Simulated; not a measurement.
# C3N2Al6, r2SCAN: a self-consistent calculation at fixed positions

Program: an electronic-structure code (development build), plane waves with its own PAW datasets. The cell matches entry 2311038 of the Crystallography Open Database, at 1.042 times its volume per atom.

## Input

Lengths are in Å, energies in eV and positions fractional. Keys for the starting density, mixing and convergence are left out.

```yaml
crystal:
  lattice:
    - [1.646263, 2.851411, 0.0]
    - [-1.646263, 2.851411, 0.0]
    - [0.0, -1.900937, 13.52625]
  atoms:
    - { symbol: C, position: [0.8641, 0.8641, 0.5923] }
    - { symbol: "N", position: [0.2597, 0.2597, 0.7791] }
    - { symbol: Al, position: [0.9137, 0.9137, 0.7411] }
    - { symbol: "N", position: [0.7406, 0.7406, 0.2218] }
    - { symbol: Al, position: [0.3092, 0.3092, 0.9276] }
    - { symbol: Al, position: [0.8069, 0.8069, 0.4207] }
    - { symbol: Al, position: [0.085, 0.085, 0.255] }
    - { symbol: C, position: [0.0, 0.0, 0.0] }
    - { symbol: Al, position: [0.1911, 0.1911, 0.5733] }
    - { symbol: C, position: [0.1351, 0.1351, 0.4053] }
    - { symbol: Al, position: [0.691, 0.691, 0.073] }
kpoints:
  mp_grid: { grid: [6, 6, 2], shift: [0.5, 0.5, 0.5] }
magnetization:
  spin_polarized: false
scf:
  occupations: { method: fermi_dirac }
  lower_state_search: "off"
hamiltonian:
  pseudopotentials: { kind: paw }
  xc: r2scan
basis:
  ecutwfc: 500
```

## Result

- Free energy: -4772.9523 eV per cell, -433.9048 eV per atom (its zero depends on the PAW datasets)
- Energy extrapolated to zero smearing: -4772.9261 eV per cell
- Valence electrons: 40
- k-points at the start of the run: 21
- Spin: not polarised

Electrons near each atom are the smooth valence density's integral over a sphere (radii in Å: C 1.06, N 1.02, Al 1.40). The spheres may overlap, only waves up to 11 Å⁻¹ are summed, and the values aren't ionic charges.

| Atom | Electrons |
|---|---|
| C 1 | 4.15 |
| N 2 | 5.03 |
| Al 3 | 2.89 |
| N 4 | 5.05 |
| Al 5 | 2.56 |
| Al 6 | 3.13 |
| Al 7 | 2.94 |
| C 8 | 3.94 |
| Al 9 | 3.11 |
| C 10 | 4.17 |
| Al 11 | 2.56 |

Long-wave Fourier components of the smooth valence density, as the integral over the cell of the density times exp(-iG·r), in electrons:

| h k l | d, Å | Re | Im |
|---|---|---|---|
| 0 0 1 | 13.526 | -1.19 | -0.15 |
| 0 0 2 | 6.763 | -1.36 | 0.08 |
| 0 0 3 | 4.509 | 0.80 | 0.04 |
| 0 0 4 | 3.382 | 4.87 | -0.18 |
| 0 1 0 | 2.844 | 5.84 | 0.01 |
| 1 0 0 | 2.844 | 5.84 | 0.01 |
| 1 1 -1 | 2.844 | 5.85 | -0.01 |
| 0 1 -1 | 2.824 | -5.71 | 0.00 |
| 1 0 -1 | 2.824 | -5.71 | 0.00 |
| 1 1 0 | 2.824 | -5.70 | 0.00 |
| 0 1 1 | 2.745 | 3.85 | -0.07 |
| 1 0 1 | 2.745 | 3.85 | -0.07 |
| 1 1 -2 | 2.745 | 3.88 | 0.07 |
| 0 0 5 | 2.705 | 12.0 | 0.13 |

This state isn't known to be the ground state.
